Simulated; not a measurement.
# Si, PBE: a self-consistent calculation at fixed positions

Program: an electronic-structure code (development build), plane waves with its own PAW datasets. The system is an isolated atom, molecule or cluster in a periodic box.

## Input

Lengths are in Å, energies in eV and positions fractional. Keys for the starting density, mixing and convergence are left out.

```yaml
crystal:
  lattice:
    - [6.631206, 0.0, 0.0]
    - [0.0, 9.362546, 0.0]
    - [0.0, 0.0, 7.05412]
  atoms:
    - { symbol: Si, position: [0.800469, 0.326549, 0.451785] }
kpoints:
  mp_grid: { grid: [1, 1, 1], shift: [0.0, 0.0, 0.0] }
magnetization:
  spin_polarized: false
scf:
  occupations: { method: fermi_dirac }
  lower_state_search: "off"
hamiltonian:
  pseudopotentials: { kind: paw }
  xc: pbe
basis:
  ecutwfc: 420
```

## Result

- Free energy: -630.7206 eV per cell, -630.7206 eV per atom (its zero depends on the PAW datasets)
- Energy extrapolated to zero smearing: -630.5307 eV per cell
- Valence electrons: 4
- k-points at the start of the run: 1
- Spin: not polarised

Electrons near each atom are the smooth valence density's integral over a sphere (radii in Å: Si 1.40). The spheres may overlap, only waves up to 11 Å⁻¹ are summed, and the values aren't ionic charges.

| Atom | Electrons |
|---|---|
| Si 1 | 2.55 |

Long-wave Fourier components of the smooth valence density, as its integral over the cell times exp(-iG·r), in electrons:

| h k l | d, Å | Re | Im |
|---|---|---|---|
| 0 1 0 | 9.363 | -1.58 | -3.02 |
| 0 0 1 | 7.054 | -2.93 | -0.92 |
| 1 0 0 | 6.631 | 0.93 | 2.84 |
| 0 1 1 | 5.634 | 0.47 | 2.60 |
| 0 1 -1 | 5.634 | 1.86 | 1.87 |
| 1 1 0 | 5.411 | 1.80 | -1.84 |
| 1 -1 0 | 5.411 | -2.54 | -0.42 |
| 1 0 1 | 4.832 | -0.03 | -2.32 |
| 1 0 -1 | 4.832 | -1.35 | -1.89 |
| 0 2 0 | 4.681 | -1.23 | 1.77 |
| 1 1 1 | 4.294 | -1.76 | 0.95 |
| 1 1 -1 | 4.294 | -0.91 | 1.79 |
| 1 -1 1 | 4.294 | 1.79 | 0.90 |
| 1 -1 -1 | 4.294 | 1.98 | -0.28 |

This state isn't known to be the ground state.
